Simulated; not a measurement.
# Sb8In8, a composed functional: a self-consistent calculation at fixed positions

Program: an electronic-structure code (development build), plane waves with its own PAW datasets. The cell is a slab in vacuum. It was generated, and needn't be a real material.

## Input

Lengths are in Å, energies in eV and positions fractional. Keys for the starting density, mixing and convergence are left out.

```yaml
crystal:
  lattice:
    - [6.345523, 0.0, 0.0]
    - [-0.058448, -4.534838, 0.0]
    - [0.0, 0.0, 25.35591]
  atoms:
    - { symbol: Sb, position: [0.249465, 0.448398, 0.021655] }
    - { symbol: Sb, position: [0.27391, 0.866768, 0.173985] }
    - { symbol: Sb, position: [0.266297, 0.395772, 0.347688] }
    - { symbol: Sb, position: [0.246287, 0.941759, 0.488333] }
    - { symbol: Sb, position: [0.770297, 0.937198, 0.082045] }
    - { symbol: Sb, position: [0.722711, 0.421578, 0.233941] }
    - { symbol: Sb, position: [0.701067, 0.924121, 0.389012] }
    - { symbol: Sb, position: [0.659007, 0.430359, 0.539591] }
    - { symbol: In, position: [0.976669, 0.420643, 0.138318] }
    - { symbol: In, position: [0.020482, 0.911967, 0.287033] }
    - { symbol: In, position: [0.950541, 0.448058, 0.443125] }
    - { symbol: In, position: [0.948876, 0.85269, 0.601489] }
    - { symbol: In, position: [0.483579, 0.355746, 0.137543] }
    - { symbol: In, position: [0.448991, 0.938093, 0.288132] }
    - { symbol: In, position: [0.446493, 0.470135, 0.431436] }
    - { symbol: In, position: [0.469828, 0.797442, 0.58941] }
kpoints:
  mp_grid: { grid: [3, 4, 1], shift: [0.0, 0.0, 0.0] }
magnetization:
  spin_polarized: false
scf:
  occupations: { method: fermi_dirac, width: 0.1416 }
  lower_state_search: "off"
hamiltonian:
  pseudopotentials: { kind: paw }
  xc:
    exchange: { pbe: { weight: 1.0, kappa: 0.69, mu: 0.1335 } }
    correlation: lda
basis:
  ecutwfc: 420
```

## Result

- Free energy: -96346.8766 eV per cell, -6021.6798 eV per atom (its zero depends on the PAW datasets)
- Energy extrapolated to zero smearing: -96346.5229 eV per cell
- Valence electrons: 224
- k-points at the start of the run: 7
- Spin: not polarised

Electrons near each atom are the smooth valence density's integral over a sphere (radii in Å: Sb 1.40, In 1.40). The spheres may overlap, only waves up to 11 Å⁻¹ are summed, and the values aren't ionic charges.

| Atom | Electrons |
|---|---|
| Sb 1 | 12.82 |
| Sb 2 | 13.15 |
| Sb 3 | 13.30 |
| Sb 4 | 13.10 |
| Sb 5 | 12.98 |
| Sb 6 | 13.10 |
| Sb 7 | 13.13 |
| Sb 8 | 13.26 |
| In 9 | 11.50 |
| In 10 | 11.44 |
| In 11 | 11.44 |
| In 12 | 11.33 |
| In 13 | 11.55 |
| In 14 | 11.53 |
| In 15 | 11.73 |
| In 16 | 11.59 |

Long-wave Fourier components of the smooth valence density, as its integral over the cell times exp(-iG·r), in electrons:

| h k l | d, Å | Re | Im |
|---|---|---|---|
| 0 0 1 | 25.356 | -47.5 | -96.4 |
| 0 0 2 | 12.678 | 23.9 | -26.7 |
| 0 0 3 | 8.452 | -16.8 | -6.54 |
| 1 0 0 | 6.345 | -14.4 | -6.01 |
| 0 0 4 | 6.339 | -14.6 | -15.6 |
| 1 0 1 | 6.155 | 4.90 | 0.24 |
| 1 0 -1 | 6.155 | 16.9 | -10.9 |
| 1 0 2 | 5.674 | 8.22 | -5.12 |
| 1 0 -2 | 5.674 | -14.1 | -0.89 |
| 1 0 3 | 5.074 | 0.87 | -11.5 |
| 1 0 -3 | 5.074 | 7.50 | -2.84 |
| 0 0 5 | 5.071 | 9.83 | 2.95 |
| 0 1 0 | 4.535 | -8.65 | 10.2 |
| 1 0 4 | 4.484 | 8.36 | -7.94 |

This state isn't known to be the ground state.
